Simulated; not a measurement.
# PSiLaNi2, PBE0: a self-consistent calculation at fixed positions

Program: an electronic-structure code (development build), plane waves with its own PAW datasets. The cell is a crystal's, with a point defect. It was generated, and needn't be a real material.

## Input

Lengths are in Å, energies in eV and positions fractional. Keys for the starting density, mixing and convergence are left out.

```yaml
crystal:
  lattice:
    - [-0.00115, 4.050459, 0.012736]
    - [4.061477, -0.00115, 0.018733]
    - [2.007649, 2.009347, -4.825353]
  atoms:
    - { symbol: P, position: [0.292773, 0.393027, 0.282922] }
    - { symbol: Si, position: [0.655615, 0.616734, 0.720306] }
    - { symbol: La, position: [0.014531, 0.976611, 0.003076] }
    - { symbol: Ni, position: [0.759412, 0.237399, 0.558602] }
    - { symbol: Ni, position: [0.200704, 0.708729, 0.520073] }
kpoints:
  mp_grid: { grid: [3, 3, 2], shift: [0, 0, 0] }
magnetization:
  spin_polarized: false
scf:
  occupations: { method: fermi_dirac }
hamiltonian:
  pseudopotentials: { kind: paw }
  xc: pbe0
basis:
  ecutwfc: 420
```

## Result

The hybrid ran on the mesh above. Its free energy and density were then corrected to a 5×5×4 mesh, by adding the change that a PBE run showed between the two meshes.

- Free energy: -19325.2208 eV per cell, -3865.0442 eV per atom (its zero depends on the PAW datasets)
- Valence electrons: 56
- k-points at the start of the run: 10
- Spin: not polarised

Electrons near each atom are the smooth valence density's integral over a sphere (radii in Å: P 1.39, Si 1.40, La 1.40, Ni 1.38). The spheres may overlap, only waves up to 11 Å⁻¹ are summed, and the values aren't ionic charges.

| Atom | Electrons |
|---|---|
| P 1 | 5.02 |
| Si 2 | 4.14 |
| La 3 | 8.24 |
| Ni 4 | 18.34 |
| Ni 5 | 18.28 |

Long-wave Fourier components of the smooth valence density, as its integral over the cell times exp(-iG·r), in electrons:

| h k l | d, Å | Re | Im |
|---|---|---|---|
| 0 0 1 | 4.841 | -24.9 | 6.85 |
| 0 1 0 | 3.758 | -0.59 | -0.07 |
| 1 0 0 | 3.745 | 9.31 | -0.87 |
| 0 1 1 | 3.733 | 9.68 | 1.03 |
| 1 0 1 | 3.728 | -7.09 | 0.42 |
| 1 -1 0 | 2.869 | -21.0 | 1.03 |
| 1 1 1 | 2.867 | -18.6 | -0.68 |
| 0 1 -1 | 2.538 | 3.43 | -0.22 |
| 1 0 -1 | 2.532 | 2.98 | -0.68 |
| 1 0 2 | 2.516 | 13.5 | -3.56 |
| 0 1 2 | 2.515 | -3.36 | 3.04 |
| 1 1 0 | 2.479 | 24.8 | 7.53 |
| 1 -1 1 | 2.470 | 26.0 | -7.99 |
| 1 -1 -1 | 2.466 | 25.6 | 4.68 |

This state isn't known to be the ground state.
